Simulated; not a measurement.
# SnKF3, PBE: a self-consistent calculation at fixed positions

Program: an electronic-structure code (development build), plane waves with its own PAW datasets. The cell is a known structure type with other elements put in, at an estimated volume. It was generated, and needn't be a real material.

## Input

Lengths are in Å, energies in eV and positions fractional. Keys for the starting density, mixing and convergence are left out.

```yaml
crystal:
  lattice:
    - [4.219444, 0.0, 0.0]
    - [0.0, 4.219444, 0.0]
    - [0.0, 0.0, 4.219444]
  atoms:
    - { symbol: Sn, position: [0.0, 0.0, 0.0] }
    - { symbol: K, position: [0.5, 0.5, 0.5] }
    - { symbol: F, position: [0.5, 0.0, 0.0] }
    - { symbol: F, position: [0.0, 0.5, 0.0] }
    - { symbol: F, position: [0.0, 0.0, 0.5] }
kpoints:
  mp_grid: { grid: [4, 4, 4], shift: [0.0, 0.0, 0.0] }
magnetization:
  spin_polarized: false
scf:
  occupations: { method: fermi_dirac }
  lower_state_search: "off"
hamiltonian:
  pseudopotentials: { kind: paw }
  xc: pbe
basis:
  ecutwfc: 420
```

## Result

- Free energy: -9988.5770 eV per cell, -1997.7154 eV per atom (its zero depends on the PAW datasets)
- Energy extrapolated to zero smearing: -9988.5729 eV per cell
- Valence electrons: 44
- k-points at the start of the run: 10
- Spin: not polarised

Electrons near each atom are the smooth valence density's integral over a sphere (radii in Å: Sn 1.40, K 1.40, F 0.96). The spheres may overlap, only waves up to 11 Å⁻¹ are summed, and the values aren't ionic charges.

| Atom | Electrons |
|---|---|
| Sn 1 | 12.65 |
| K 2 | 7.82 |
| F 3 | 6.77 |
| F 4 | 6.77 |
| F 5 | 6.77 |

Long-wave Fourier components of the smooth valence density, as the integral over the cell of the density times exp(-iG·r), in electrons:

| h k l | d, Å | Re | Im |
|---|---|---|---|
| 0 0 1 | 4.219 | 10.1 | 0.00 |
| 0 1 0 | 4.219 | 10.1 | 0.00 |
| 1 0 0 | 4.219 | 10.1 | 0.00 |
| 0 1 1 | 2.984 | 7.66 | 0.00 |
| 0 1 -1 | 2.984 | 7.66 | 0.00 |
| 1 0 1 | 2.984 | 7.66 | 0.00 |
| 1 0 -1 | 2.984 | 7.66 | 0.00 |
| 1 1 0 | 2.984 | 7.66 | 0.00 |
| 1 -1 0 | 2.984 | 7.66 | 0.00 |
| 1 1 1 | 2.436 | -11.7 | 0.00 |
| 1 1 -1 | 2.436 | -11.7 | 0.00 |
| 1 -1 1 | 2.436 | -11.7 | 0.00 |
| 1 -1 -1 | 2.436 | -11.7 | 0.00 |
| 0 0 2 | 2.110 | 21.6 | 0.00 |

This state isn't known to be the ground state.
